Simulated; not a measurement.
# Cs2Te6YRb, PBE: a self-consistent calculation at fixed positions

Program: an electronic-structure code (development build), plane waves with its own PAW datasets. The cell is disordered. It was generated, and needn't be a real material.

## Input

Lengths are in Å, energies in eV and positions fractional. Keys for the starting density, mixing and convergence are left out.

```yaml
crystal:
  lattice:
    - [7.085963, -0.079587, 0.197431]
    - [-0.204643, 6.381951, 0.33006]
    - [0.128737, 1.924863, 8.525026]
  atoms:
    - { symbol: Cs, position: [0.279445, 0.058984, 0.01611] }
    - { symbol: Cs, position: [0.068445, 0.479257, 0.347283] }
    - { symbol: Te, position: [0.925658, 0.287909, 0.756249] }
    - { symbol: Te, position: [0.880214, 0.991712, 0.279195] }
    - { symbol: Te, position: [0.341906, 0.62488, 0.842737] }
    - { symbol: Te, position: [0.451356, 0.796932, 0.433712] }
    - { symbol: Te, position: [0.836922, 0.733528, 0.605202] }
    - { symbol: Te, position: [0.198813, 0.994307, 0.617419] }
    - { symbol: "Y", position: [0.560022, 0.309805, 0.297857] }
    - { symbol: Rb, position: [0.768508, 0.778314, 0.976518] }
kpoints:
  mp_grid: { grid: [3, 3, 2], shift: [0.5, 0.5, 0.0] }
magnetization:
  spin_polarized: false
scf:
  occupations: { method: gaussian, width: 0.0216 }
  lower_state_search: "off"
hamiltonian:
  pseudopotentials: { kind: paw }
  xc: pbe
basis:
  ecutwfc: 420
```

## Result

- Free energy: -60338.2933 eV per cell, -6033.8293 eV per atom (its zero depends on the PAW datasets)
- Energy extrapolated to zero smearing: -60338.2932 eV per cell
- Valence electrons: 134
- k-points at the start of the run: 10
- Spin: not polarised

Electrons near each atom are the smooth valence density's integral over a sphere (radii in Å: Cs 1.40, Te 1.40, Y 1.40, Rb 1.40). The spheres may overlap, only waves up to 11 Å⁻¹ are summed, and the values aren't ionic charges.

| Atom | Electrons |
|---|---|
| Cs 1 | 6.73 |
| Cs 2 | 6.74 |
| Te 3 | 14.08 |
| Te 4 | 14.17 |
| Te 5 | 14.08 |
| Te 6 | 14.09 |
| Te 7 | 14.04 |
| Te 8 | 14.04 |
| Y 9 | 8.70 |
| Rb 10 | 7.50 |

Long-wave Fourier components of the smooth valence density, as its integral over the cell times exp(-iG·r), in electrons:

| h k l | d, Å | Re | Im |
|---|---|---|---|
| 0 0 1 | 8.405 | -21.8 | 10.7 |
| 1 0 0 | 7.073 | 11.3 | -0.55 |
| 0 1 0 | 6.148 | 14.8 | 20.1 |
| 0 1 1 | 5.764 | -15.6 | -21.4 |
| 1 0 1 | 5.558 | 7.78 | 8.92 |
| 1 0 -1 | 5.277 | -14.8 | -13.5 |
| 1 -1 0 | 4.770 | 7.80 | 11.5 |
| 1 1 0 | 4.520 | 8.23 | -15.0 |
| 1 -1 -1 | 4.502 | 2.63 | 10.4 |
| 1 1 1 | 4.436 | 27.3 | 8.88 |
| 0 1 -1 | 4.422 | -3.11 | 0.00 |
| 0 0 2 | 4.202 | -12.9 | 11.2 |
| 0 1 2 | 4.015 | 5.40 | 9.07 |
| 1 -1 1 | 3.868 | 1.25 | 2.98 |

This state isn't known to be the ground state.
